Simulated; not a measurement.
# LuO6RuBa2H, PBE: a self-consistent calculation at fixed positions

Program: an electronic-structure code (development build), plane waves with its own PAW datasets. The cell is a crystal's, with a point defect. It was generated, and needn't be a real material.

## Input

Lengths are in Å, energies in eV and positions fractional. Keys for the starting density, mixing and convergence are left out.

```yaml
crystal:
  lattice:
    - [-0.303856, 4.075682, 4.091184]
    - [4.140698, -0.180532, 3.967861]
    - [4.213508, 4.025168, -0.253342]
  atoms:
    - { symbol: Lu, position: [0.003566, 0.999792, 0.000486] }
    - { symbol: O, position: [0.725664, 0.268927, 0.262791] }
    - { symbol: O, position: [0.268686, 0.729687, 0.269026] }
    - { symbol: O, position: [0.261029, 0.741694, 0.737194] }
    - { symbol: O, position: [0.736729, 0.26995, 0.735786] }
    - { symbol: O, position: [0.269001, 0.263781, 0.728992] }
    - { symbol: O, position: [0.727171, 0.745364, 0.259341] }
    - { symbol: Ru, position: [0.498468, 0.500979, 0.500744] }
    - { symbol: Ba, position: [0.247638, 0.251295, 0.254615] }
    - { symbol: Ba, position: [0.756518, 0.746789, 0.755888] }
    - { symbol: H, position: [0.374437, 0.548201, 0.796267] }
kpoints:
  mp_grid: { grid: [4, 4, 4], shift: [0.0, 0.5, 0.5] }
magnetization:
  spin_polarized: false
scf:
  occupations: { method: fermi_dirac }
  lower_state_search: "off"
hamiltonian:
  pseudopotentials: { kind: paw }
  xc: pbe
basis:
  ecutwfc: 420
```

## Result

- Free energy: -35938.5203 eV per cell, -3267.1382 eV per atom (its zero depends on the PAW datasets)
- Energy extrapolated to zero smearing: -35938.4121 eV per cell
- Valence electrons: 98
- k-points at the start of the run: 32
- Spin: not polarised

Electrons near each atom are the smooth valence density's integral over a sphere (radii in Å: Lu 1.40, O 0.95, Ru 1.40, Ba 1.40, H 0.66). The spheres may overlap, only waves up to 11 Å⁻¹ are summed, and the values aren't ionic charges.

| Atom | Electrons |
|---|---|
| Lu 1 | 23.15 |
| O 2 | 5.63 |
| O 3 | 5.71 |
| O 4 | 5.89 |
| O 5 | 5.69 |
| O 6 | 5.69 |
| O 7 | 5.67 |
| Ru 8 | 16.01 |
| Ba 9 | 7.38 |
| Ba 10 | 7.38 |
| H 11 | 1.11 |

Long-wave Fourier components of the smooth valence density, as the integral over the cell of the density times exp(-iG·r), in electrons:

| h k l | d, Å | Re | Im |
|---|---|---|---|
| 1 0 0 | 5.028 | 4.36 | -1.05 |
| 0 0 1 | 4.957 | 5.50 | 0.59 |
| 0 1 0 | 4.847 | 4.46 | 0.30 |
| 1 1 1 | 4.575 | 5.47 | 0.13 |
| 0 1 1 | 4.311 | 31.5 | -0.18 |
| 1 1 0 | 4.142 | 32.2 | 0.12 |
| 1 0 1 | 4.134 | 32.0 | 0.72 |
| 1 0 -1 | 3.131 | 25.5 | 0.06 |
| 1 -1 0 | 3.072 | 25.7 | -0.04 |
| 0 1 -1 | 2.979 | 24.7 | 1.03 |
| 1 1 2 | 2.903 | 23.3 | -0.14 |
| 2 1 1 | 2.876 | 24.1 | -0.76 |
| 1 2 1 | 2.861 | 23.4 | -1.17 |
| 1 -1 -1 | 2.683 | 7.69 | -0.53 |

This state isn't known to be the ground state.
